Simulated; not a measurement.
# Hf2Ge4, a composed functional: a self-consistent calculation at fixed positions

Program: an electronic-structure code (development build), plane waves with its own PAW datasets. The cell is strained, with displaced atoms. It was generated, and needn't be a real material.

## Input

Lengths are in Å, energies in eV and positions fractional. Keys for the starting density, mixing and convergence are left out.

```yaml
crystal:
  lattice:
    - [3.893811, 0.040961, 0.031588]
    - [1.866367, -7.578759, -0.205756]
    - [-0.031294, -0.111625, -3.842958]
  atoms:
    - { symbol: Hf, position: [0.093149, 0.794528, 0.7457] }
    - { symbol: Hf, position: [0.919465, 0.216327, 0.247635] }
    - { symbol: Ge, position: [0.753529, 0.494377, 0.76216] }
    - { symbol: Ge, position: [0.241709, 0.507437, 0.223427] }
    - { symbol: Ge, position: [0.459968, 0.124503, 0.801969] }
    - { symbol: Ge, position: [0.569083, 0.863679, 0.252182] }
kpoints:
  mp_grid: { grid: [5, 3, 5], shift: [0.0, 0.5, 0.5] }
magnetization:
  spin_polarized: false
scf:
  occupations: { method: fermi_dirac }
  lower_state_search: "off"
hamiltonian:
  pseudopotentials: { kind: paw }
  xc: { exchange: { b88: 0.78, rpw86: 0.22 }, correlation: vwn5 }
basis:
  ecutwfc: 420
```

## Result

- Free energy: -49083.2328 eV per cell, -8180.5388 eV per atom (its zero depends on the PAW datasets)
- Energy extrapolated to zero smearing: -49083.1981 eV per cell
- Valence electrons: 108
- k-points at the start of the run: 38
- Spin: not polarised

Electrons near each atom are the smooth valence density's integral over a sphere (radii in Å: Hf 1.40, Ge 1.40). The spheres may overlap, only waves up to 11 Å⁻¹ are summed, and the values aren't ionic charges.

| Atom | Electrons |
|---|---|
| Hf 1 | 23.99 |
| Hf 2 | 23.99 |
| Ge 3 | 13.06 |
| Ge 4 | 13.06 |
| Ge 5 | 13.13 |
| Ge 6 | 13.14 |

Long-wave Fourier components of the smooth valence density, as its integral over the cell times exp(-iG·r), in electrons:

| h k l | d, Å | Re | Im |
|---|---|---|---|
| 0 1 0 | 7.588 | 3.43 | 0.40 |
| 0 0 1 | 3.838 | 5.82 | -0.46 |
| 0 2 0 | 3.794 | -14.7 | 2.03 |
| 1 0 0 | 3.789 | 14.2 | 0.54 |
| 1 1 0 | 3.752 | 8.77 | -1.01 |
| 0 1 1 | 3.507 | -21.5 | -1.91 |
| 0 1 -1 | 3.348 | 20.1 | -4.46 |
| 1 -1 0 | 3.116 | -20.0 | 1.03 |
| 1 2 0 | 3.055 | -24.1 | 2.04 |
| 0 2 1 | 2.780 | 3.50 | -1.03 |
| 1 0 -1 | 2.737 | -7.43 | -0.21 |
| 1 1 -1 | 2.684 | 9.99 | -0.81 |
| 1 1 1 | 2.682 | -15.0 | 4.56 |
| 1 0 1 | 2.658 | 1.75 | -2.25 |

This state isn't known to be the ground state.
